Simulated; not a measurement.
# K2Sb2O6, r2SCAN: a self-consistent calculation at fixed positions

Program: an electronic-structure code (development build), plane waves with its own PAW datasets. The cell matches entry 1010566 of the Crystallography Open Database, at 0.988 times its volume per atom.

## Input

Lengths are in Å, energies in eV and positions fractional. Keys for the starting density, mixing and convergence are left out.

```yaml
crystal:
  lattice:
    - [2.100737, -4.909658, 0.0]
    - [2.100737, -2.005398, -4.481424]
    - [4.686855, 4.909658, 0.0]
  atoms:
    - { symbol: K, position: [0.712, 0.644, 0.068] }
    - { symbol: K, position: [0.288, 0.356, 0.932] }
    - { symbol: Sb, position: [0.322, 0.839, 0.483] }
    - { symbol: Sb, position: [0.678, 0.161, 0.517] }
    - { symbol: O, position: [0.75, 0.77, 0.66] }
    - { symbol: O, position: [0.14, 0.09, 0.66] }
    - { symbol: O, position: [0.43, 0.48, 0.66] }
    - { symbol: O, position: [0.25, 0.23, 0.34] }
    - { symbol: O, position: [0.86, 0.91, 0.34] }
    - { symbol: O, position: [0.57, 0.52, 0.34] }
kpoints:
  mp_grid: { grid: [5, 4, 3], shift: [0.5, 0.0, 0.5] }
magnetization:
  spin_polarized: false
scf:
  occupations: { method: fermi_dirac }
  lower_state_search: "off"
hamiltonian:
  pseudopotentials: { kind: paw }
  xc: r2scan
basis:
  ecutwfc: 500
```

## Result

- Free energy: -19494.5143 eV per cell, -1949.4514 eV per atom (its zero depends on the PAW datasets)
- Energy extrapolated to zero smearing: -19494.5143 eV per cell
- Valence electrons: 84
- k-points at the start of the run: 31
- Spin: not polarised

Electrons near each atom are the smooth valence density's integral over a sphere (radii in Å: K 1.40, Sb 1.40, O 0.95). The spheres may overlap, only waves up to 11 Å⁻¹ are summed, and the values aren't ionic charges.

| Atom | Electrons |
|---|---|
| K 1 | 7.94 |
| K 2 | 7.94 |
| Sb 3 | 13.82 |
| Sb 4 | 13.82 |
| O 5 | 5.77 |
| O 6 | 5.77 |
| O 7 | 5.77 |
| O 8 | 5.77 |
| O 9 | 5.77 |
| O 10 | 5.77 |

Long-wave Fourier components of the smooth valence density, as its integral over the cell times exp(-iG·r), in electrons:

| h k l | d, Å | Re | Im |
|---|---|---|---|
| 0 0 1 | 6.047 | -29.8 | 0.00 |
| 0 1 0 | 4.481 | 3.18 | 0.00 |
| 1 0 -1 | 4.481 | 3.18 | 0.00 |
| 1 1 0 | 4.481 | 3.18 | 0.00 |
| 0 1 1 | 4.120 | -15.2 | 0.00 |
| 1 0 0 | 4.120 | -15.2 | 0.00 |
| 1 1 -1 | 4.120 | -15.2 | 0.00 |
| 0 1 -1 | 3.238 | -18.1 | 0.00 |
| 1 0 -2 | 3.238 | -18.1 | 0.00 |
| 1 1 1 | 3.238 | -18.1 | 0.00 |
| 0 0 2 | 3.023 | 12.1 | 0.00 |
| 0 1 2 | 2.855 | 10.0 | 0.00 |
| 1 0 1 | 2.855 | 10.0 | 0.00 |
| 1 1 -2 | 2.855 | 10.0 | 0.00 |

This state isn't known to be the ground state.
